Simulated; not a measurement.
# SmPt3, PBE: a self-consistent calculation at fixed positions

Program: an electronic-structure code (development build), plane waves with its own PAW datasets. The cell is strained, with displaced atoms. It was generated, and needn't be a real material.

## Input

Lengths are in Å, energies in eV and positions fractional. Keys for the starting density, mixing and convergence are left out.

```yaml
crystal:
  lattice:
    - [4.191074, -0.053888, -0.033053]
    - [-0.053888, 4.002894, -0.081943]
    - [-0.033053, -0.081943, 3.977522]
  atoms:
    - { symbol: Sm, position: [0.016523, 0.071593, 0.009319] }
    - { symbol: Pt, position: [0.975686, 0.505242, 0.559547] }
    - { symbol: Pt, position: [0.508342, 0.998065, 0.396066] }
    - { symbol: Pt, position: [0.493632, 0.533223, 0.967015] }
kpoints:
  mp_grid: { grid: [4, 5, 5], shift: [0.5, 0.5, 0.0] }
magnetization:
  spin_polarized: false
scf:
  occupations: { method: fermi_dirac }
  lower_state_search: "off"
hamiltonian:
  pseudopotentials: { kind: paw }
  xc: pbe
basis:
  ecutwfc: 420
```

## Result

- Free energy: -45810.7888 eV per cell, -11452.6972 eV per atom (its zero depends on the PAW datasets)
- Energy extrapolated to zero smearing: -45810.4243 eV per cell
- Valence electrons: 70
- k-points at the start of the run: 50
- Spin: not polarised

Electrons near each atom are the smooth valence density's integral over a sphere (radii in Å: Sm 1.40, Pt 1.40). The spheres may overlap, only waves up to 11 Å⁻¹ are summed, and the values aren't ionic charges.

| Atom | Electrons |
|---|---|
| Sm 1 | 14.26 |
| Pt 2 | 17.20 |
| Pt 3 | 17.21 |
| Pt 4 | 17.23 |

Long-wave Fourier components of the smooth valence density, as its integral over the cell times exp(-iG·r), in electrons:

| h k l | d, Å | Re | Im |
|---|---|---|---|
| 1 0 0 | 4.189 | -2.61 | 1.07 |
| 0 1 0 | 3.999 | -3.20 | -1.44 |
| 0 0 1 | 3.975 | 0.98 | -1.14 |
| 1 -1 0 | 2.932 | -2.81 | 4.25 |
| 1 0 -1 | 2.908 | -3.11 | -10.8 |
| 0 1 -1 | 2.879 | -0.39 | 10.8 |
| 1 0 1 | 2.859 | -3.49 | 4.32 |
| 1 1 0 | 2.855 | -3.44 | -6.91 |
| 0 1 1 | 2.763 | -1.75 | -14.0 |
| 1 -1 1 | 2.381 | 28.9 | 8.59 |
| 1 1 -1 | 2.365 | 27.0 | -7.47 |
| 1 -1 -1 | 2.339 | 27.1 | 1.83 |
| 1 1 1 | 2.275 | 26.8 | -0.68 |
| 2 0 0 | 2.095 | 25.6 | 0.82 |

This state isn't known to be the ground state.
